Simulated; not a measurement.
# SnPd2Lu, a composed functional: a self-consistent calculation at fixed positions

Program: an electronic-structure code (development build), plane waves with its own PAW datasets. The cell is a known structure type with other elements put in, then strained and with its atoms displaced. It was generated, and needn't be a real material.

## Input

Lengths are in Å, energies in eV and positions fractional. Keys for the starting density, mixing and convergence are left out.

```yaml
crystal:
  lattice:
    - [0.003033, 3.264839, 3.262968]
    - [3.28629, 0.000594, 3.265406]
    - [3.293082, 3.27407, -0.006198]
  atoms:
    - { symbol: Sn, position: [0.00255, 0.99684, 0.985994] }
    - { symbol: Pd, position: [0.230747, 0.231354, 0.276603] }
    - { symbol: Pd, position: [0.7428, 0.772571, 0.736299] }
    - { symbol: Lu, position: [0.481472, 0.497892, 0.515115] }
kpoints:
  mp_grid: { grid: [5, 5, 5], shift: [0.0, 0.0, 0.0] }
magnetization:
  spin_polarized: false
scf:
  occupations: { method: fermi_dirac }
  lower_state_search: "off"
hamiltonian:
  pseudopotentials: { kind: paw }
  xc:
    exchange: { pbe: { weight: 1.0, kappa: 0.797, mu: 0.2053 } }
    correlation: { pbe: { weight: 1.0, beta: 0.0651 } }
basis:
  ecutwfc: 420
```

## Result

- Free energy: -34654.8491 eV per cell, -8663.7123 eV per atom (its zero depends on the PAW datasets)
- Energy extrapolated to zero smearing: -34654.8172 eV per cell
- Valence electrons: 75
- k-points at the start of the run: 63
- Spin: not polarised

Electrons near each atom are the smooth valence density's integral over a sphere (radii in Å: Sn 1.40, Pd 1.40, Lu 1.40). The spheres may overlap, only waves up to 11 Å⁻¹ are summed, and the values aren't ionic charges.

| Atom | Electrons |
|---|---|
| Sn 1 | 12.42 |
| Pd 2 | 17.47 |
| Pd 3 | 17.47 |
| Lu 4 | 23.07 |

Long-wave Fourier components of the smooth valence density, as its integral over the cell times exp(-iG·r), in electrons:

| h k l | d, Å | Re | Im |
|---|---|---|---|
| 0 0 1 | 3.790 | -13.0 | 2.83 |
| 1 1 1 | 3.780 | -10.8 | 0.18 |
| 0 1 0 | 3.780 | -6.11 | -0.11 |
| 1 0 0 | 3.776 | -8.47 | -2.31 |
| 0 1 1 | 3.288 | 1.81 | 0.80 |
| 1 0 1 | 3.269 | 1.99 | -0.04 |
| 1 1 0 | 3.267 | 2.15 | 0.63 |
| 1 1 2 | 2.322 | 38.5 | 0.06 |
| 1 0 -1 | 2.319 | 37.9 | 4.57 |
| 1 2 1 | 2.316 | 38.3 | 1.70 |
| 1 -1 0 | 2.315 | 38.3 | 2.96 |
| 0 1 -1 | 2.314 | 37.9 | 1.62 |
| 2 1 1 | 2.308 | 38.1 | 4.65 |
| 0 1 2 | 1.983 | -5.44 | 3.02 |

This state isn't known to be the ground state.
